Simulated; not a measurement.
# Ti4C2S2, RPBE: a self-consistent calculation at fixed positions

Program: an electronic-structure code (development build), plane waves with its own PAW datasets. The cell is strained, with displaced atoms. It was generated, and needn't be a real material.

## Input

Lengths are in Å, energies in eV and positions fractional. Keys for the starting density, mixing and convergence are left out.

```yaml
crystal:
  lattice:
    - [1.64955, 2.716638, 0.036503]
    - [-1.588763, 2.681543, 0.043823]
    - [-0.02554, 0.161813, 11.074691]
  atoms:
    - { symbol: Ti, position: [0.384324, 0.238579, 0.08986], spin: 1, spin_axis: [0.51747, -0.29468, 0.80336] }
    - { symbol: Ti, position: [0.653086, 0.686102, 0.596036], spin: 1, spin_axis: [-0.17755, -0.47125, 0.86394] }
    - { symbol: Ti, position: [0.285444, 0.389766, 0.390974], spin: 1, spin_axis: [-0.23424, -0.80683, 0.54236] }
    - { symbol: Ti, position: [0.744556, 0.625668, 0.905773], spin: 1, spin_axis: [-0.23155, 0.37707, -0.89677] }
    - { symbol: C, position: [0.94618, 0.009637, 0.995134] }
    - { symbol: C, position: [0.958955, 0.030116, 0.5117] }
    - { symbol: S, position: [0.623256, 0.722637, 0.227474] }
    - { symbol: S, position: [0.279255, 0.32144, 0.745121] }
kpoints:
  mp_grid: { grid: [6, 7, 2], shift: [0.0, 0.0, 0.5] }
magnetization:
  noncollinear: true
  spin_orbit: false
scf:
  occupations: { method: fermi_dirac, width: 0.0153 }
hamiltonian:
  pseudopotentials: { kind: paw }
  xc: rpbe
basis:
  ecutwfc: 420
```

## Result

- Free energy: -12338.2543 eV per cell, -1542.2818 eV per atom (its zero depends on the PAW datasets)
- Energy extrapolated to zero smearing: -12338.2527 eV per cell
- Valence electrons: 68
- k-points at the start of the run: 84
- Spin: spinor wavefunctions, with every site's spin moment under 0.01 μB

Electrons near each atom are the smooth valence density's integral over a sphere (radii in Å: Ti 1.40, C 1.06, S 1.32). The spheres may overlap, only waves up to 11 Å⁻¹ are summed, and the values aren't ionic charges.

| Atom | Electrons |
|---|---|
| Ti 1 | 11.96 |
| Ti 2 | 11.62 |
| Ti 3 | 11.09 |
| Ti 4 | 11.72 |
| C 5 | 4.20 |
| C 6 | 3.97 |
| S 7 | 5.79 |
| S 8 | 5.65 |

Long-wave Fourier components of the smooth valence density, as its integral over the cell times exp(-iG·r), in electrons:

| h k l | d, Å | Re | Im |
|---|---|---|---|
| 0 0 1 | 11.071 | 1.52 | -0.03 |
| 0 0 2 | 5.535 | 11.6 | -1.25 |
| 0 0 3 | 3.690 | 2.12 | 1.20 |
| 1 0 0 | 2.804 | -8.66 | 1.94 |
| 0 0 4 | 2.768 | -12.0 | -1.18 |
| 0 1 0 | 2.749 | -9.09 | -0.40 |
| 1 0 1 | 2.725 | -10.2 | 5.57 |
| 1 0 -1 | 2.711 | 9.37 | 0.04 |
| 1 1 0 | 2.698 | -14.7 | 0.35 |
| 0 1 1 | 2.680 | -5.59 | -4.37 |
| 0 1 -1 | 2.656 | 10.9 | -1.33 |
| 1 1 1 | 2.639 | 6.26 | -0.24 |
| 1 1 -1 | 2.603 | -11.6 | 0.52 |
| 1 0 2 | 2.512 | 3.14 | 9.31 |

This state isn't known to be the ground state.
